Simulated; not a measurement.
# Mn2Ca2Ge2, a composed functional: a self-consistent calculation at fixed positions

Program: an electronic-structure code (development build), plane waves with its own PAW datasets. The cell is strained, with displaced atoms. It was generated, and needn't be a real material.

## Input

Lengths are in Å, energies in eV and positions fractional. Keys for the starting density, mixing and convergence are left out.

```yaml
crystal:
  lattice:
    - [4.107896, 0.036756, -0.059858]
    - [0.036756, 4.251981, -0.049531]
    - [-0.102876, -0.085128, 7.182464]
  atoms:
    - { symbol: Mn, position: [0.972438, 0.038809, 0.011978] }
    - { symbol: Mn, position: [0.522325, 0.464998, 0.031181] }
    - { symbol: Ca, position: [0.534178, 0.99882, 0.6852] }
    - { symbol: Ca, position: [0.006704, 0.389106, 0.360921] }
    - { symbol: Ge, position: [0.472923, 0.027692, 0.225871] }
    - { symbol: Ge, position: [0.02405, 0.543703, 0.723417] }
kpoints:
  mp_grid: { grid: [5, 4, 3], shift: [0.5, 0.0, 0.0] }
magnetization:
  spin_polarized: false
scf:
  occupations: { method: fermi_dirac }
  lower_state_search: "off"
hamiltonian:
  pseudopotentials: { kind: paw }
  xc: { exchange: slater, correlation: lda }
basis:
  ecutwfc: 420
```

## Result

- Free energy: -19657.6754 eV per cell, -3276.2792 eV per atom (its zero depends on the PAW datasets)
- Energy extrapolated to zero smearing: -19657.5190 eV per cell
- Valence electrons: 78
- k-points at the start of the run: 31
- Spin: not polarised

Electrons near each atom are the smooth valence density's integral over a sphere (radii in Å: Mn 1.40, Ca 1.40, Ge 1.40). The spheres may overlap, only waves up to 11 Å⁻¹ are summed, and the values aren't ionic charges.

| Atom | Electrons |
|---|---|
| Mn 1 | 14.32 |
| Mn 2 | 14.29 |
| Ca 3 | 8.56 |
| Ca 4 | 8.67 |
| Ge 5 | 13.17 |
| Ge 6 | 12.93 |

Long-wave Fourier components of the smooth valence density, as the integral over the cell of the density times exp(-iG·r), in electrons:

| h k l | d, Å | Re | Im |
|---|---|---|---|
| 0 0 1 | 7.179 | 18.4 | -2.47 |
| 0 1 0 | 4.251 | 1.83 | -9.17 |
| 1 0 0 | 4.106 | 0.15 | 1.40 |
| 0 1 -1 | 3.695 | 12.9 | 6.11 |
| 0 1 1 | 3.621 | -4.61 | -12.9 |
| 1 0 -1 | 3.609 | -3.63 | -8.22 |
| 0 0 2 | 3.589 | -4.01 | -11.2 |
| 1 0 1 | 3.521 | -6.00 | 14.5 |
| 1 1 0 | 2.979 | -7.77 | 1.88 |
| 1 -1 0 | 2.928 | -9.03 | 0.98 |
| 1 1 -1 | 2.788 | 31.4 | 4.43 |
| 0 1 -2 | 2.774 | -5.12 | 0.62 |
| 1 0 -2 | 2.741 | 2.32 | -5.63 |
| 1 1 1 | 2.716 | 16.9 | -2.20 |

This state isn't known to be the ground state. Spin polarisation was switched off, and a magnetic state may lie much lower.
